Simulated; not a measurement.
# O8TaRb3, r2SCAN: a self-consistent calculation at fixed positions

Program: an electronic-structure code (development build), plane waves with its own PAW datasets. The cell is strained, with displaced atoms. It was generated, and needn't be a real material.

## Input

Lengths are in Å, energies in eV and positions fractional. Keys for the starting density, mixing and convergence are left out.

```yaml
crystal:
  lattice:
    - [-3.573966, 3.683651, 4.012316]
    - [3.791515, -3.669316, 4.190097]
    - [3.47535, 3.5707, -3.999775]
  atoms:
    - { symbol: O, position: [0.321256, 0.333992, 0.264308] }
    - { symbol: O, position: [0.675437, 0.928084, 0.998551] }
    - { symbol: O, position: [0.079646, 0.102096, 0.759205] }
    - { symbol: O, position: [0.931447, 0.67774, 0.992538] }
    - { symbol: Ta, position: [0.00746, 0.99731, 0.013365] }
    - { symbol: Rb, position: [0.512088, 0.486952, 0.994816] }
    - { symbol: O, position: [0.262023, 0.286311, 0.43191] }
    - { symbol: O, position: [0.748268, 0.131721, 0.02186] }
    - { symbol: O, position: [0.843477, 0.853534, 0.558891] }
    - { symbol: O, position: [0.143736, 0.732727, 0.008564] }
    - { symbol: Rb, position: [0.724808, 0.267352, 0.502721] }
    - { symbol: Rb, position: [0.270142, 0.742007, 0.526442] }
kpoints:
  mp_grid: { grid: [4, 3, 4], shift: [0.0, 0.0, 0.5] }
magnetization:
  spin_polarized: false
scf:
  occupations: { method: fermi_dirac }
  lower_state_search: "off"
hamiltonian:
  pseudopotentials: { kind: paw }
  xc: r2scan
basis:
  ecutwfc: 500
```

## Result

- Free energy: -24321.3359 eV per cell, -2026.7780 eV per atom (its zero depends on the PAW datasets)
- Energy extrapolated to zero smearing: -24321.3358 eV per cell
- Valence electrons: 88
- k-points at the start of the run: 24
- Spin: not polarised

Electrons near each atom are the smooth valence density's integral over a sphere (radii in Å: O 0.95, Ta 1.40, Rb 1.40). The spheres may overlap, only waves up to 11 Å⁻¹ are summed, and the values aren't ionic charges.

| Atom | Electrons |
|---|---|
| O 1 | 5.84 |
| O 2 | 6.08 |
| O 3 | 5.58 |
| O 4 | 6.03 |
| Ta 5 | 11.29 |
| Rb 6 | 7.47 |
| O 7 | 5.80 |
| O 8 | 6.06 |
| O 9 | 5.52 |
| O 10 | 5.96 |
| Rb 11 | 7.48 |
| Rb 12 | 7.48 |

Long-wave Fourier components of the smooth valence density, as the integral over the cell of the density times exp(-iG·r), in electrons:

| h k l | d, Å | Re | Im |
|---|---|---|---|
| 0 1 0 | 5.581 | 11.6 | -0.62 |
| 1 0 0 | 5.443 | 12.2 | -0.08 |
| 0 1 -1 | 5.418 | 15.1 | 2.23 |
| 1 0 -1 | 5.296 | 13.7 | 1.98 |
| 1 -1 0 | 5.201 | 16.3 | 0.96 |
| 0 0 1 | 5.061 | 14.6 | -0.39 |
| 1 1 -1 | 4.097 | 0.14 | 0.67 |
| 1 -1 -1 | 3.629 | 5.42 | -0.18 |
| 1 -1 1 | 3.626 | 5.94 | -2.05 |
| 0 2 -1 | 3.274 | 13.6 | -15.5 |
| 1 1 0 | 3.248 | 13.4 | 17.0 |
| 2 0 -1 | 3.166 | 14.7 | -16.7 |
| 1 1 -2 | 3.124 | 13.0 | 22.1 |
| 1 -2 0 | 3.095 | -1.62 | 17.9 |

This state isn't known to be the ground state.
